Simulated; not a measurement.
# Ca3NP, PBE: a self-consistent calculation at fixed positions

Program: an electronic-structure code (development build), plane waves with its own PAW datasets. The cell matches entry 1527232 of the Crystallography Open Database, at 1.012 times its volume per atom.

## Input

Lengths are in Å, energies in eV and positions fractional. Keys for the starting density, mixing and convergence are left out.

```yaml
crystal:
  lattice:
    - [4.749363, 0.0, 0.0]
    - [0.0, 4.749363, 0.0]
    - [0.0, 0.0, 4.749363]
  atoms:
    - { symbol: Ca, position: [0.0, 0.5, 0.5], spin: 0.2 }
    - { symbol: Ca, position: [0.5, 0.0, 0.5], spin: 0.2 }
    - { symbol: Ca, position: [0.5, 0.5, 0.0], spin: 0.2 }
    - { symbol: "N", position: [0.5, 0.5, 0.5], spin: 0.2 }
    - { symbol: P, position: [0.0, 0.0, 0.0], spin: 0.2 }
kpoints:
  mp_grid: { grid: [4, 4, 4], shift: [0.0, 0.0, 0.0] }
magnetization:
  spin_polarized: true
scf:
  occupations: { method: fermi_dirac, width: 0.0222 }
hamiltonian:
  pseudopotentials: { kind: paw }
  xc: pbe
basis:
  ecutwfc: 420
total_charge: -1.0
```

## Result

- Free energy: -6586.4191 eV per cell, -1317.2838 eV per atom (its zero depends on the PAW datasets)
- Energy extrapolated to zero smearing: -6586.4183 eV per cell
- Valence electrons: 41
- k-points at the start of the run: 10
- Spin: collinear, with every site's spin moment under 0.01 μB

Electrons near each atom are the smooth valence density's integral over a sphere (radii in Å: Ca 1.40, N 1.02, P 1.39). The spheres may overlap, only waves up to 11 Å⁻¹ are summed, and the values aren't ionic charges.

| Atom | Electrons |
|---|---|
| Ca 1 | 8.68 |
| Ca 2 | 8.68 |
| Ca 3 | 8.68 |
| N 4 | 4.87 |
| P 5 | 4.34 |

Long-wave Fourier components of the smooth valence density, as its integral over the cell times exp(-iG·r), in electrons:

| h k l | d, Å | Re | Im |
|---|---|---|---|
| 0 0 1 | 4.749 | -8.61 | 0.00 |
| 0 1 0 | 4.749 | -8.61 | 0.00 |
| 1 0 0 | 4.749 | -8.61 | 0.00 |
| 0 1 1 | 3.358 | 0.02 | 0.00 |
| 0 1 -1 | 3.358 | 0.02 | 0.00 |
| 1 0 1 | 3.358 | 0.02 | 0.00 |
| 1 0 -1 | 3.358 | 0.02 | 0.00 |
| 1 1 0 | 3.358 | 0.02 | 0.00 |
| 1 -1 0 | 3.358 | 0.02 | 0.00 |
| 1 1 1 | 2.742 | 13.7 | 0.00 |
| 1 1 -1 | 2.742 | 13.7 | 0.00 |
| 1 -1 1 | 2.742 | 13.7 | 0.00 |
| 1 -1 -1 | 2.742 | 13.7 | 0.00 |
| 0 0 2 | 2.375 | 17.2 | 0.00 |

This state isn't known to be the ground state.
